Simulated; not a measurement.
# VF3K, HSE06: a self-consistent calculation at fixed positions

Program: an electronic-structure code (development build), plane waves with its own PAW datasets. The cell is strained, with displaced atoms. It was generated, and needn't be a real material.

## Input

Lengths are in Å, energies in eV and positions fractional. Keys for the starting density, mixing and convergence are left out.

```yaml
crystal:
  lattice:
    - [4.075523, 0.037874, 0.10527]
    - [0.037874, 4.162541, -0.06511]
    - [0.10527, -0.06511, 3.960134]
  atoms:
    - { symbol: V, position: [0.539646, 0.475977, 0.501671], spin: 2.0 }
    - { symbol: F, position: [0.491507, 0.521601, 0.95356] }
    - { symbol: F, position: [0.985554, 0.505639, 0.490665] }
    - { symbol: F, position: [0.487866, 0.006324, 0.483036] }
    - { symbol: K, position: [0.042622, 0.984332, 0.002612] }
kpoints:
  mp_grid: { grid: [5, 4, 5], shift: [0, 0, 0] }
magnetization:
  spin_polarized: true
scf:
  occupations: { method: fermi_dirac }
hamiltonian:
  pseudopotentials: { kind: paw }
  xc: hse06
basis:
  ecutwfc: 420
```

## Result

- Free energy: -6879.9690 eV per cell, -1375.9938 eV per atom (its zero depends on the PAW datasets)
- Energy extrapolated to zero smearing: -6879.9690 eV per cell
- Valence electrons: 43
- k-points at the start of the run: 51
- Spin: collinear
- Total spin moment of the cell: about 3.0 μB

Electrons near each atom are the smooth valence density's integral over a sphere (radii in Å: V 1.40, F 0.96, K 1.40). The spheres may overlap, only waves up to 11 Å⁻¹ are summed, and the values aren't ionic charges. The spin moments are the program's own, from other spheres that don't overlap.

| Atom | Electrons | Spin moment, μB |
|---|---|---|
| V 1 | 13.05 | 1.98 |
| F 2 | 6.84 | 0.04 |
| F 3 | 6.83 | 0.04 |
| F 4 | 6.79 | 0.03 |
| K 5 | 7.85 | 0.00 |

Long-wave Fourier components of the smooth valence density, as its integral over the cell times exp(-iG·r), in electrons:

| h k l | d, Å | Re | Im |
|---|---|---|---|
| 0 1 0 | 4.160 | -9.76 | -0.06 |
| 1 0 0 | 4.071 | -9.78 | 0.53 |
| 0 0 1 | 3.954 | -10.0 | 0.75 |
| 1 1 0 | 2.939 | 7.68 | -2.61 |
| 1 0 1 | 2.914 | 7.53 | -5.20 |
| 0 1 -1 | 2.914 | 8.10 | 4.47 |
| 1 -1 0 | 2.881 | 6.63 | -5.26 |
| 0 1 1 | 2.820 | 7.47 | 0.47 |
| 1 0 -1 | 2.764 | 7.11 | -2.13 |
| 1 -1 1 | 2.398 | 10.8 | 5.57 |
| 1 1 1 | 2.376 | 10.9 | 2.27 |
| 1 1 -1 | 2.342 | 10.6 | -2.04 |
| 1 -1 -1 | 2.265 | 10.8 | 1.24 |
| 0 2 0 | 2.080 | 21.4 | 0.68 |

This state isn't known to be the ground state. A hybrid can settle in a wrong state on a partly filled d or f shell, so these values are doubtful.
